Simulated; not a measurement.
# N4O8Zn2, a composed functional: a self-consistent calculation at fixed positions

Program: an electronic-structure code (development build), plane waves with its own PAW datasets. The cell is a known structure type with other elements put in, at an estimated volume. It was generated, and needn't be a real material.

## Input

Lengths are in Å, energies in eV and positions fractional. Keys for the starting density, mixing and convergence are left out.

```yaml
crystal:
  lattice:
    - [0.0, 4.12614, 4.12614]
    - [4.12614, 0.0, 4.12614]
    - [4.12614, 4.12614, 0.0]
  atoms:
    - { symbol: "N", position: [0.625, 0.625, 0.625] }
    - { symbol: "N", position: [0.125, 0.625, 0.625] }
    - { symbol: "N", position: [0.625, 0.625, 0.125] }
    - { symbol: "N", position: [0.625, 0.125, 0.625] }
    - { symbol: O, position: [0.38, 0.38, 0.38] }
    - { symbol: O, position: [0.39, 0.87, 0.87] }
    - { symbol: O, position: [0.38, 0.38, 0.86] }
    - { symbol: O, position: [0.87, 0.39, 0.87] }
    - { symbol: O, position: [0.86, 0.38, 0.38] }
    - { symbol: O, position: [0.87, 0.87, 0.87] }
    - { symbol: O, position: [0.38, 0.86, 0.38] }
    - { symbol: O, position: [0.87, 0.87, 0.39] }
    - { symbol: Zn, position: [0.0, 0.0, 0.0] }
    - { symbol: Zn, position: [0.25, 0.25, 0.25] }
kpoints:
  mp_grid: { grid: [4, 4, 4], shift: [0.0, 0.0, 0.0] }
magnetization:
  spin_polarized: false
scf:
  occupations: { method: methfessel_paxton, width: 0.1162 }
  lower_state_search: "off"
hamiltonian:
  pseudopotentials: { kind: paw }
  xc: { exchange: r2scan, correlation: pbe }
basis:
  ecutwfc: 500
```

## Result

- Free energy: -12696.9321 eV per cell, -906.9237 eV per atom (its zero depends on the PAW datasets)
- Energy extrapolated to zero smearing: -12696.9321 eV per cell
- Valence electrons: 92
- k-points at the start of the run: 8
- Spin: not polarised

Electrons near each atom are the smooth valence density's integral over a sphere (radii in Å: N 1.02, O 0.95, Zn 1.40). The spheres may overlap, only waves up to 11 Å⁻¹ are summed, and the values aren't ionic charges.

| Atom | Electrons |
|---|---|
| N 1 | 4.03 |
| N 2 | 4.03 |
| N 3 | 4.03 |
| N 4 | 4.03 |
| O 5 | 5.45 |
| O 6 | 5.45 |
| O 7 | 5.45 |
| O 8 | 5.45 |
| O 9 | 5.45 |
| O 10 | 5.45 |
| O 11 | 5.45 |
| O 12 | 5.45 |
| Zn 13 | 12.43 |
| Zn 14 | 12.43 |

Long-wave Fourier components of the smooth valence density, as its integral over the cell times exp(-iG·r), in electrons:

| h k l | d, Å | Re | Im |
|---|---|---|---|
| 0 0 1 | 4.764 | 2.94 | -2.94 |
| 0 1 0 | 4.764 | 2.94 | -2.94 |
| 1 0 0 | 4.764 | 2.94 | -2.94 |
| 1 1 1 | 4.764 | 2.94 | 2.94 |
| 0 1 -1 | 2.918 | 16.6 | 0.00 |
| 1 0 -1 | 2.918 | 16.6 | 0.00 |
| 1 1 2 | 2.918 | 16.6 | 0.00 |
| 1 2 1 | 2.918 | 16.6 | 0.00 |
| 1 -1 0 | 2.918 | 16.6 | 0.00 |
| 2 1 1 | 2.918 | 16.6 | 0.00 |
| 0 1 2 | 2.488 | 10.8 | 10.8 |
| 0 2 1 | 2.488 | 10.8 | 10.8 |
| 1 0 2 | 2.488 | 10.8 | 10.8 |
| 1 -1 1 | 2.488 | 10.8 | -10.8 |

This state isn't known to be the ground state.
